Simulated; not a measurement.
# Mg2F4Ba2Cr2S4, r2SCAN: a self-consistent calculation at fixed positions

Program: an electronic-structure code (development build), plane waves with its own PAW datasets. The cell is a stack of two films. It was generated, and needn't be a real material.

## Input

Lengths are in Å, energies in eV and positions fractional. Keys for the starting density, mixing and convergence are left out.

```yaml
crystal:
  lattice:
    - [4.332368, -0.046201, 0.039028]
    - [-0.048977, 4.652353, 0.028583]
    - [0.116562, 0.080527, 12.48476]
  atoms:
    - { symbol: Mg, position: [0.972005, 0.212981, 0.069412] }
    - { symbol: Mg, position: [0.424096, 0.655955, 0.178767] }
    - { symbol: F, position: [0.262052, 0.482948, 0.08147] }
    - { symbol: F, position: [0.21816, 0.016313, 0.178143] }
    - { symbol: F, position: [0.683227, 0.938546, 0.046765] }
    - { symbol: F, position: [0.793948, 0.379445, 0.158272] }
    - { symbol: Ba, position: [0.922489, 0.095638, 0.342983] }
    - { symbol: Ba, position: [0.399801, 0.652242, 0.60326] }
    - { symbol: Cr, position: [0.378336, 0.690849, 0.877838] }
    - { symbol: Cr, position: [0.936334, 0.112194, 0.738584] }
    - { symbol: S, position: [0.443383, 0.159176, 0.834526] }
    - { symbol: S, position: [0.857259, 0.676239, 0.77702] }
    - { symbol: S, position: [0.412677, 0.664852, 0.365501] }
    - { symbol: S, position: [0.935986, 0.191321, 0.569179] }
kpoints:
  mp_grid: { grid: [4, 4, 2], shift: [0.0, 0.5, 0.0] }
magnetization:
  spin_polarized: false
scf:
  occupations: { method: fermi_dirac, width: 0.0579 }
  lower_state_search: "off"
hamiltonian:
  pseudopotentials: { kind: paw }
  xc: r2scan
basis:
  ecutwfc: 500
```

## Result

- Free energy: -29423.0894 eV per cell, -2101.6492 eV per atom (its zero depends on the PAW datasets)
- Energy extrapolated to zero smearing: -29423.0313 eV per cell
- Valence electrons: 120
- k-points at the start of the run: 16
- Spin: not polarised

Electrons near each atom are the smooth valence density's integral over a sphere (radii in Å: Mg 1.40, F 0.96, Ba 1.40, Cr 1.40, S 1.32). The spheres may overlap, only waves up to 11 Å⁻¹ are summed, and the values aren't ionic charges.

| Atom | Electrons |
|---|---|
| Mg 1 | 11.78 |
| Mg 2 | 10.56 |
| F 3 | 6.92 |
| F 4 | 6.82 |
| F 5 | 6.77 |
| F 6 | 6.91 |
| Ba 7 | 7.44 |
| Ba 8 | 7.43 |
| Cr 9 | 13.18 |
| Cr 10 | 13.77 |
| S 11 | 5.47 |
| S 12 | 5.63 |
| S 13 | 5.48 |
| S 14 | 5.56 |

Long-wave Fourier components of the smooth valence density, as its integral over the cell times exp(-iG·r), in electrons:

| h k l | d, Å | Re | Im |
|---|---|---|---|
| 0 0 1 | 12.482 | 23.5 | -0.63 |
| 0 0 2 | 6.241 | -15.1 | -16.9 |
| 0 1 0 | 4.651 | 4.47 | 0.28 |
| 0 1 1 | 4.377 | -5.47 | 5.99 |
| 0 1 -1 | 4.340 | 0.48 | -4.15 |
| 1 0 0 | 4.331 | 2.25 | -5.80 |
| 0 0 3 | 4.161 | -15.2 | -17.2 |
| 1 0 1 | 4.115 | -9.16 | -1.62 |
| 1 0 -1 | 4.069 | -1.86 | -7.39 |
| 0 1 2 | 3.753 | -18.5 | 2.81 |
| 0 1 -2 | 3.707 | 7.91 | -3.03 |
| 1 0 2 | 3.590 | -1.81 | -11.2 |
| 1 0 -2 | 3.528 | -8.03 | 9.56 |
| 1 -1 0 | 3.204 | 1.70 | 43.0 |

This state isn't known to be the ground state.
